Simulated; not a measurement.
# SnLuAu, a composed functional: a self-consistent calculation at fixed positions

Program: an electronic-structure code (development build), plane waves with its own PAW datasets. The cell matches entry 1510228 of the Crystallography Open Database, at 1.036 times its volume per atom.

## Input

Lengths are in Å, energies in eV and positions fractional. Keys for the starting density, mixing and convergence are left out.

```yaml
crystal:
  lattice:
    - [0.0, 3.321649, 3.321649]
    - [3.321649, 0.0, 3.321649]
    - [3.321649, 3.321649, 0.0]
  atoms:
    - { symbol: Sn, position: [0.0, 0.0, 0.0] }
    - { symbol: Lu, position: [0.5, 0.5, 0.5] }
    - { symbol: Au, position: [0.25, 0.25, 0.25] }
kpoints:
  mp_grid: { grid: [5, 5, 5], shift: [0.0, 0.0, 0.0] }
magnetization:
  spin_polarized: false
scf:
  occupations: { method: fermi_dirac }
  lower_state_search: "off"
hamiltonian:
  pseudopotentials: { kind: paw }
  xc: { exchange: r2scan, correlation: pbesol }
basis:
  ecutwfc: 500
```

## Result

- Free energy: -33983.1664 eV per cell, -11327.7221 eV per atom (its zero depends on the PAW datasets)
- Energy extrapolated to zero smearing: -33983.1611 eV per cell
- Valence electrons: 58
- k-points at the start of the run: 10
- Spin: not polarised

Electrons near each atom are the smooth valence density's integral over a sphere (radii in Å: Sn 1.40, Lu 1.40, Au 1.40). The spheres may overlap, only waves up to 11 Å⁻¹ are summed, and the values aren't ionic charges.

| Atom | Electrons |
|---|---|
| Sn 1 | 12.30 |
| Lu 2 | 22.83 |
| Au 3 | 18.05 |

Long-wave Fourier components of the smooth valence density, as its integral over the cell times exp(-iG·r), in electrons:

| h k l | d, Å | Re | Im |
|---|---|---|---|
| 0 0 1 | 3.836 | -9.55 | -14.1 |
| 0 1 0 | 3.836 | -9.55 | -14.1 |
| 1 0 0 | 3.836 | -9.55 | -14.1 |
| 1 1 1 | 3.836 | -9.55 | 14.1 |
| 0 1 1 | 3.322 | 14.3 | 0.00 |
| 1 0 1 | 3.322 | 14.3 | 0.00 |
| 1 1 0 | 3.322 | 14.3 | 0.00 |
| 0 1 -1 | 2.349 | 29.8 | 0.00 |
| 1 0 -1 | 2.349 | 29.8 | 0.00 |
| 1 1 2 | 2.349 | 29.8 | 0.00 |
| 1 2 1 | 2.349 | 29.8 | 0.00 |
| 1 -1 0 | 2.349 | 29.8 | 0.00 |
| 2 1 1 | 2.349 | 29.8 | 0.00 |
| 0 1 2 | 2.003 | -7.40 | 6.92 |

This state isn't known to be the ground state.
